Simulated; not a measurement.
# Ce6Te8, PBE: a self-consistent calculation at fixed positions

Program: an electronic-structure code (development build), plane waves with its own PAW datasets. The cell is a known structure type with other elements put in, then strained and with its atoms displaced. It was generated, and needn't be a real material.

## Input

Lengths are in Å, energies in eV and positions fractional. Keys for the starting density, mixing and convergence are left out.

```yaml
crystal:
  lattice:
    - [-4.687666, 4.70857, 4.642544]
    - [4.679442, -4.641003, 4.566753]
    - [4.587088, 4.540424, -4.574977]
  atoms:
    - { symbol: Ce, position: [0.290892, 0.60312, 0.407033] }
    - { symbol: Ce, position: [0.38895, 0.279939, 0.617372] }
    - { symbol: Ce, position: [0.770813, 0.899335, 0.136249] }
    - { symbol: Ce, position: [0.136986, 0.745554, 0.876095] }
    - { symbol: Ce, position: [0.599512, 0.353276, 0.193264] }
    - { symbol: Ce, position: [0.840349, 0.107453, 0.738858] }
    - { symbol: Te, position: [0.187012, 0.191985, 0.15453] }
    - { symbol: Te, position: [0.795541, 0.471421, 0.912096] }
    - { symbol: Te, position: [0.477487, 0.961348, 0.331333] }
    - { symbol: Te, position: [0.947199, 0.757892, 0.394073] }
    - { symbol: Te, position: [0.403799, 0.584996, 0.057316] }
    - { symbol: Te, position: [0.655913, 0.66432, 0.683213] }
    - { symbol: Te, position: [0.948186, 0.295778, 0.458278] }
    - { symbol: Te, position: [0.517096, 7.4e-05, 0.882011] }
kpoints:
  mp_grid: { grid: [3, 3, 3], shift: [0.5, 0.0, 0.0] }
magnetization:
  spin_polarized: false
scf:
  occupations: { method: fermi_dirac }
  lower_state_search: "off"
hamiltonian:
  pseudopotentials: { kind: paw }
  xc: pbe
basis:
  ecutwfc: 420
```

## Result

- Free energy: -95306.1924 eV per cell, -6807.5852 eV per atom (its zero depends on the PAW datasets)
- Energy extrapolated to zero smearing: -95305.4674 eV per cell
- Valence electrons: 200
- k-points at the start of the run: 14
- Spin: not polarised

Electrons near each atom are the smooth valence density's integral over a sphere (radii in Å: Ce 1.40, Te 1.40). The spheres may overlap, only waves up to 11 Å⁻¹ are summed, and the values aren't ionic charges.

| Atom | Electrons |
|---|---|
| Ce 1 | 9.49 |
| Ce 2 | 9.47 |
| Ce 3 | 9.61 |
| Ce 4 | 9.38 |
| Ce 5 | 9.51 |
| Ce 6 | 9.38 |
| Te 7 | 14.33 |
| Te 8 | 14.37 |
| Te 9 | 14.31 |
| Te 10 | 14.28 |
| Te 11 | 14.36 |
| Te 12 | 14.42 |
| Te 13 | 14.31 |
| Te 14 | 14.40 |

Long-wave Fourier components of the smooth valence density, as its integral over the cell times exp(-iG·r), in electrons:

| h k l | d, Å | Re | Im |
|---|---|---|---|
| 1 -1 0 | 6.617 | -0.99 | 6.44 |
| 1 0 0 | 6.573 | -16.3 | 13.4 |
| 1 0 -1 | 6.536 | 3.13 | 3.04 |
| 0 1 0 | 6.526 | -4.02 | 5.51 |
| 0 1 -1 | 6.478 | 3.71 | 8.61 |
| 0 0 1 | 6.475 | 6.87 | -10.3 |
| 1 -1 -1 | 4.632 | -5.59 | 1.21 |
| 1 -1 1 | 4.623 | 4.88 | -10.7 |
| 1 1 -1 | 4.604 | -0.68 | -6.95 |
| 2 -1 0 | 3.821 | 16.1 | -8.94 |
| 2 -1 -1 | 3.816 | 26.2 | 6.34 |
| 2 0 -1 | 3.800 | -25.6 | -3.57 |
| 1 -2 0 | 3.793 | -21.3 | 6.87 |
| 1 -2 1 | 3.781 | 16.9 | 10.1 |

This state isn't known to be the ground state.
